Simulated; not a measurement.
# Pr2CNi2Si, a composed functional: a self-consistent calculation at fixed positions

Program: an electronic-structure code (development build), plane waves with its own PAW datasets. The cell is a crystal's, with a point defect. It was generated, and needn't be a real material.

## Input

Lengths are in Å, energies in eV and positions fractional. Keys for the starting density, mixing and convergence are left out.

```yaml
crystal:
  lattice:
    - [-2.015883, 3.00491, 4.345615]
    - [3.967818, 0.080765, -0.08334]
    - [2.139093, 3.010191, -4.294339]
  atoms:
    - { symbol: Pr, position: [0.297721, 0.793718, 0.682671] }
    - { symbol: Pr, position: [0.691123, 0.195417, 0.295115] }
    - { symbol: C, position: [0.815565, 0.508764, 0.810044] }
    - { symbol: Ni, position: [0.216611, 0.505977, 0.174638] }
    - { symbol: Si, position: [0.981867, 0.969786, 0.01648] }
    - { symbol: Ni, position: [0.514463, 0.463338, 0.500432] }
kpoints:
  mp_grid: { grid: [4, 5, 4], shift: [0.5, 0.0, 0.5] }
magnetization:
  spin_polarized: false
scf:
  occupations: { method: fermi_dirac }
  lower_state_search: "off"
hamiltonian:
  pseudopotentials: { kind: paw }
  xc: { exchange: { pbe: 0.88, rpbe: 0.12 }, correlation: lda }
basis:
  ecutwfc: 420
```

## Result

- Free energy: -26651.5810 eV per cell, -4441.9302 eV per atom (its zero depends on the PAW datasets)
- Energy extrapolated to zero smearing: -26651.1761 eV per cell
- Valence electrons: 70
- k-points at the start of the run: 40
- Spin: not polarised

Electrons near each atom are the smooth valence density's integral over a sphere (radii in Å: Pr 1.40, C 1.06, Ni 1.38, Si 1.40). The spheres may overlap, only waves up to 11 Å⁻¹ are summed, and the values aren't ionic charges.

| Atom | Electrons |
|---|---|
| Pr 1 | 10.63 |
| Pr 2 | 10.65 |
| C 3 | 3.67 |
| Ni 4 | 18.58 |
| Si 5 | 3.44 |
| Ni 6 | 19.02 |

Long-wave Fourier components of the smooth valence density, as its integral over the cell times exp(-iG·r), in electrons:

| h k l | d, Å | Re | Im |
|---|---|---|---|
| 1 0 0 | 4.961 | -14.9 | -11.2 |
| 0 0 1 | 4.875 | -11.3 | -12.0 |
| 1 0 -1 | 4.275 | 23.0 | -4.61 |
| 1 -1 -1 | 3.656 | -24.4 | 7.66 |
| 0 1 0 | 3.537 | -25.9 | -2.14 |
| 0 1 1 | 3.373 | -4.70 | 12.6 |
| 1 -1 0 | 3.247 | -2.02 | 6.66 |
| 1 0 1 | 3.005 | 13.8 | -6.96 |
| 1 -1 -2 | 2.683 | 10.9 | -12.8 |
| 2 -1 -1 | 2.644 | 18.8 | 5.64 |
| 1 1 0 | 2.615 | 17.3 | 13.2 |
| 2 0 -1 | 2.594 | -4.15 | -8.44 |
| 1 0 -2 | 2.557 | 4.49 | 7.97 |
| 0 1 -1 | 2.531 | 12.7 | -6.18 |

This state isn't known to be the ground state.
